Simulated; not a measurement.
# Hg5TlSc2, PBE: a self-consistent calculation at fixed positions

Program: an electronic-structure code (development build), plane waves with its own PAW datasets. The cell is a crystal's, with a point defect. It was generated, and needn't be a real material.

## Input

Lengths are in Å, energies in eV and positions fractional. Keys for the starting density, mixing and convergence are left out.

```yaml
crystal:
  lattice:
    - [3.304646, 5.645414, -0.046111]
    - [-3.260438, 5.619891, -0.007042]
    - [-0.051006, -3.783591, 6.123517]
  atoms:
    - { symbol: Hg, position: [0.118812, 0.355694, 0.233962] }
    - { symbol: Hg, position: [0.737588, 0.059601, 0.209806] }
    - { symbol: Tl, position: [0.421056, 0.755068, 0.250982] }
    - { symbol: Hg, position: [0.876151, 0.592451, 0.723286] }
    - { symbol: Hg, position: [0.253506, 0.877146, 0.752445] }
    - { symbol: Hg, position: [0.594421, 0.211383, 0.76609] }
    - { symbol: Sc, position: [0.329078, 0.334386, 0.992544] }
    - { symbol: Sc, position: [0.68989, 0.644676, 0.010331] }
kpoints:
  mp_grid: { grid: [4, 4, 3], shift: [0.5, 0.5, 0.0] }
magnetization:
  spin_polarized: false
scf:
  occupations: { method: fermi_dirac }
  lower_state_search: "off"
hamiltonian:
  pseudopotentials: { kind: paw }
  xc: pbe
basis:
  ecutwfc: 420
```

## Result

- Free energy: -84780.8221 eV per cell, -10597.6028 eV per atom (its zero depends on the PAW datasets)
- Energy extrapolated to zero smearing: -84780.7450 eV per cell
- Valence electrons: 135
- k-points at the start of the run: 24
- Spin: not polarised

Electrons near each atom are the smooth valence density's integral over a sphere (radii in Å: Hg 1.40, Tl 1.40, Sc 1.40). The spheres may overlap, only waves up to 11 Å⁻¹ are summed, and the values aren't ionic charges.

| Atom | Electrons |
|---|---|
| Hg 1 | 18.61 |
| Hg 2 | 18.66 |
| Tl 3 | 11.34 |
| Hg 4 | 18.57 |
| Hg 5 | 18.56 |
| Hg 6 | 18.62 |
| Sc 7 | 9.82 |
| Sc 8 | 9.82 |

Long-wave Fourier components of the smooth valence density, as its integral over the cell times exp(-iG·r), in electrons:

| h k l | d, Å | Re | Im |
|---|---|---|---|
| 0 0 1 | 6.105 | 23.9 | 6.85 |
| 1 0 0 | 5.412 | -7.94 | 5.36 |
| 0 1 0 | 5.410 | -2.28 | -5.18 |
| 1 1 -1 | 5.398 | -8.81 | -2.50 |
| 1 0 -1 | 4.866 | -6.43 | 6.60 |
| 0 1 -1 | 4.798 | 8.60 | -3.68 |
| 1 1 0 | 4.778 | -14.9 | 4.37 |
| 1 1 -2 | 3.569 | -3.63 | -9.28 |
| 0 1 1 | 3.568 | -14.3 | -7.89 |
| 1 0 1 | 3.542 | -10.6 | -2.29 |
| 1 -1 0 | 3.282 | -17.6 | -1.26 |
| 2 1 -1 | 3.270 | -32.9 | 0.06 |
| 1 2 -1 | 3.249 | -16.3 | -11.9 |
| 1 0 -2 | 3.101 | -13.1 | 4.96 |

This state isn't known to be the ground state.
